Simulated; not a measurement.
# SbK2Cl6, r2SCAN: a self-consistent calculation at fixed positions

Program: an electronic-structure code (development build), plane waves with its own PAW datasets. The cell is a known structure type with other elements put in, then strained and with its atoms displaced. It was generated, and needn't be a real material.

## Input

Lengths are in Å, energies in eV and positions fractional. Keys for the starting density, mixing and convergence are left out.

```yaml
crystal:
  lattice:
    - [0.269105, 4.979647, 4.921342]
    - [5.189787, 0.169418, 5.02103]
    - [5.233941, 5.123488, 0.125264]
  atoms:
    - { symbol: Sb, position: [0.007229, 0.009012, 0.994183] }
    - { symbol: K, position: [0.260056, 0.260636, 0.242694] }
    - { symbol: K, position: [0.752443, 0.762555, 0.74588] }
    - { symbol: Cl, position: [0.759606, 0.237788, 0.245784] }
    - { symbol: Cl, position: [0.251867, 0.757607, 0.23634] }
    - { symbol: Cl, position: [0.256624, 0.736921, 0.750056] }
    - { symbol: Cl, position: [0.758475, 0.246902, 0.749943] }
    - { symbol: Cl, position: [0.219321, 0.24767, 0.769119] }
    - { symbol: Cl, position: [0.768746, 0.758483, 0.237574] }
kpoints:
  mp_grid: { grid: [3, 3, 3], shift: [0.5, 0.0, 0.5] }
magnetization:
  spin_polarized: false
scf:
  occupations: { method: fermi_dirac }
  lower_state_search: "off"
hamiltonian:
  pseudopotentials: { kind: paw }
  xc: r2scan
basis:
  ecutwfc: 500
```

## Result

- Free energy: -16098.2489 eV per cell, -1788.6943 eV per atom (its zero depends on the PAW datasets)
- Energy extrapolated to zero smearing: -16098.2012 eV per cell
- Valence electrons: 75
- k-points at the start of the run: 14
- Spin: not polarised

Electrons near each atom are the smooth valence density's integral over a sphere (radii in Å: Sb 1.40, K 1.40, Cl 1.28). The spheres may overlap, only waves up to 11 Å⁻¹ are summed, and the values aren't ionic charges.

| Atom | Electrons |
|---|---|
| Sb 1 | 13.27 |
| K 2 | 7.78 |
| K 3 | 7.78 |
| Cl 4 | 6.25 |
| Cl 5 | 6.26 |
| Cl 6 | 6.20 |
| Cl 7 | 6.25 |
| Cl 8 | 6.36 |
| Cl 9 | 6.27 |

Long-wave Fourier components of the smooth valence density, as its integral over the cell times exp(-iG·r), in electrons:

| h k l | d, Å | Re | Im |
|---|---|---|---|
| 1 1 1 | 5.966 | 14.1 | -0.69 |
| 0 0 1 | 5.771 | 14.4 | 0.45 |
| 0 1 0 | 5.708 | 13.2 | -0.61 |
| 1 0 0 | 5.558 | 14.0 | -0.46 |
| 0 1 1 | 5.066 | 9.00 | -0.87 |
| 1 0 1 | 4.960 | 8.93 | -0.41 |
| 1 1 0 | 4.905 | 9.17 | -0.03 |
| 1 1 2 | 3.659 | 12.8 | -1.82 |
| 1 2 1 | 3.606 | 12.6 | -3.97 |
| 2 1 1 | 3.493 | 12.7 | -2.44 |
| 0 1 -1 | 3.482 | 12.5 | -1.11 |
| 1 0 -1 | 3.447 | 12.7 | -2.22 |
| 1 -1 0 | 3.439 | 12.4 | 2.19 |
| 1 2 2 | 3.135 | 9.50 | -0.81 |

This state isn't known to be the ground state.
